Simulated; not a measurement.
# SbPb, a composed functional: a self-consistent calculation at fixed positions

Program: an electronic-structure code (development build), plane waves with its own PAW datasets. The cell is a known structure type with other elements put in, at an estimated volume. It was generated, and needn't be a real material.

## Input

Lengths are in Å, energies in eV and positions fractional. Keys for the starting density, mixing and convergence are left out.

```yaml
crystal:
  lattice:
    - [0.0, 3.243612, 3.243612]
    - [3.243612, 0.0, 3.243612]
    - [3.243612, 3.243612, 0.0]
  atoms:
    - { symbol: Sb, position: [0.0, 0.0, 0.0] }
    - { symbol: Pb, position: [0.5, 0.5, 0.5] }
kpoints:
  mp_grid: { grid: [5, 5, 5], shift: [0.0, 0.0, 0.0] }
magnetization:
  spin_polarized: false
scf:
  occupations: { method: fermi_dirac }
  lower_state_search: "off"
hamiltonian:
  pseudopotentials: { kind: paw }
  xc: { exchange: { rpw86: 0.3, slater: 0.7 }, correlation: pbe }
basis:
  ecutwfc: 420
```

## Result

- Free energy: -18005.4510 eV per cell, -9002.7255 eV per atom (its zero depends on the PAW datasets)
- Energy extrapolated to zero smearing: -18005.4204 eV per cell
- Valence electrons: 29
- k-points at the start of the run: 10
- Spin: not polarised

Electrons near each atom are the smooth valence density's integral over a sphere (radii in Å: Sb 1.40, Pb 1.40). The spheres may overlap, only waves up to 11 Å⁻¹ are summed, and the values aren't ionic charges.

| Atom | Electrons |
|---|---|
| Sb 1 | 12.95 |
| Pb 2 | 11.91 |

Long-wave Fourier components of the smooth valence density, as its integral over the cell times exp(-iG·r), in electrons:

| h k l | d, Å | Re | Im |
|---|---|---|---|
| 0 1 0 | 3.745 | 1.33 | 0.00 |
| 1 0 0 | 3.745 | 1.33 | 0.00 |
| 0 0 1 | 3.745 | 1.33 | 0.00 |
| 1 1 1 | 3.745 | 1.33 | 0.00 |
| 1 1 0 | 3.244 | 17.4 | 0.00 |
| 0 1 1 | 3.244 | 17.4 | 0.00 |
| 1 0 1 | 3.244 | 17.4 | 0.00 |
| 1 -1 0 | 2.294 | 12.1 | 0.00 |
| 0 1 -1 | 2.294 | 12.1 | 0.00 |
| 1 0 -1 | 2.294 | 12.1 | 0.00 |
| 1 2 1 | 2.294 | 12.1 | 0.00 |
| 2 1 1 | 2.294 | 12.1 | 0.00 |
| 1 1 2 | 2.294 | 12.1 | 0.00 |
| 0 2 1 | 1.956 | 1.59 | 0.00 |

This state isn't known to be the ground state.
